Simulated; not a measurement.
# S2PtRb2, r2SCAN: a self-consistent calculation at fixed positions

Program: an electronic-structure code (development build), plane waves with its own PAW datasets. The cell is a slab in vacuum. It was generated, and needn't be a real material.

## Input

Lengths are in Å, energies in eV and positions fractional. Keys for the starting density, mixing and convergence are left out.

```yaml
crystal:
  lattice:
    - [3.662336, 0.0, 0.0]
    - [0.201785, -9.573685, 0.0]
    - [0.0, 0.0, 11.829338]
  atoms:
    - { symbol: S, position: [0.855936, 0.608734, 0.236769] }
    - { symbol: S, position: [0.440351, 0.110061, 0.179651] }
    - { symbol: Pt, position: [0.871547, 0.097196, 0.053548] }
    - { symbol: Rb, position: [0.380251, 0.818905, 0.057939] }
    - { symbol: Rb, position: [0.422025, 0.423713, 0.048354] }
kpoints:
  mp_grid: { grid: [5, 2, 1], shift: [0.5, 0.0, 0.0] }
magnetization:
  spin_polarized: false
scf:
  occupations: { method: fermi_dirac }
  lower_state_search: "off"
hamiltonian:
  pseudopotentials: { kind: paw }
  xc: r2scan
basis:
  ecutwfc: 500
```

## Result

- Free energy: -20904.2341 eV per cell, -4180.8468 eV per atom (its zero depends on the PAW datasets)
- Energy extrapolated to zero smearing: -20904.1749 eV per cell
- Valence electrons: 48
- k-points at the start of the run: 6
- Spin: not polarised

Electrons near each atom are the smooth valence density's integral over a sphere (radii in Å: S 1.32, Pt 1.40, Rb 1.40). The spheres may overlap, only waves up to 11 Å⁻¹ are summed, and the values aren't ionic charges.

| Atom | Electrons |
|---|---|
| S 1 | 4.96 |
| S 2 | 5.35 |
| Pt 3 | 16.99 |
| Rb 4 | 7.49 |
| Rb 5 | 7.47 |

Long-wave Fourier components of the smooth valence density, as its integral over the cell times exp(-iG·r), in electrons:

| h k l | d, Å | Re | Im |
|---|---|---|---|
| 0 0 1 | 11.829 | 35.0 | -22.5 |
| 0 1 0 | 9.574 | 10.2 | -6.19 |
| 0 1 1 | 7.442 | 9.58 | -10.0 |
| 0 1 -1 | 7.442 | 12.1 | -4.13 |
| 0 0 2 | 5.915 | 15.3 | -23.2 |
| 0 1 2 | 5.032 | 3.49 | -13.9 |
| 0 1 -2 | 5.032 | 13.0 | 2.29 |
| 0 2 0 | 4.787 | 6.23 | -12.3 |
| 0 2 1 | 4.437 | -4.34 | -8.46 |
| 0 2 -1 | 4.437 | 13.6 | -2.90 |
| 0 0 3 | 3.943 | 8.55 | -16.3 |
| 0 2 2 | 3.721 | -3.51 | -0.27 |
| 0 2 -2 | 3.721 | 8.01 | 5.42 |
| 1 0 0 | 3.662 | -0.58 | 4.89 |

This state isn't known to be the ground state.
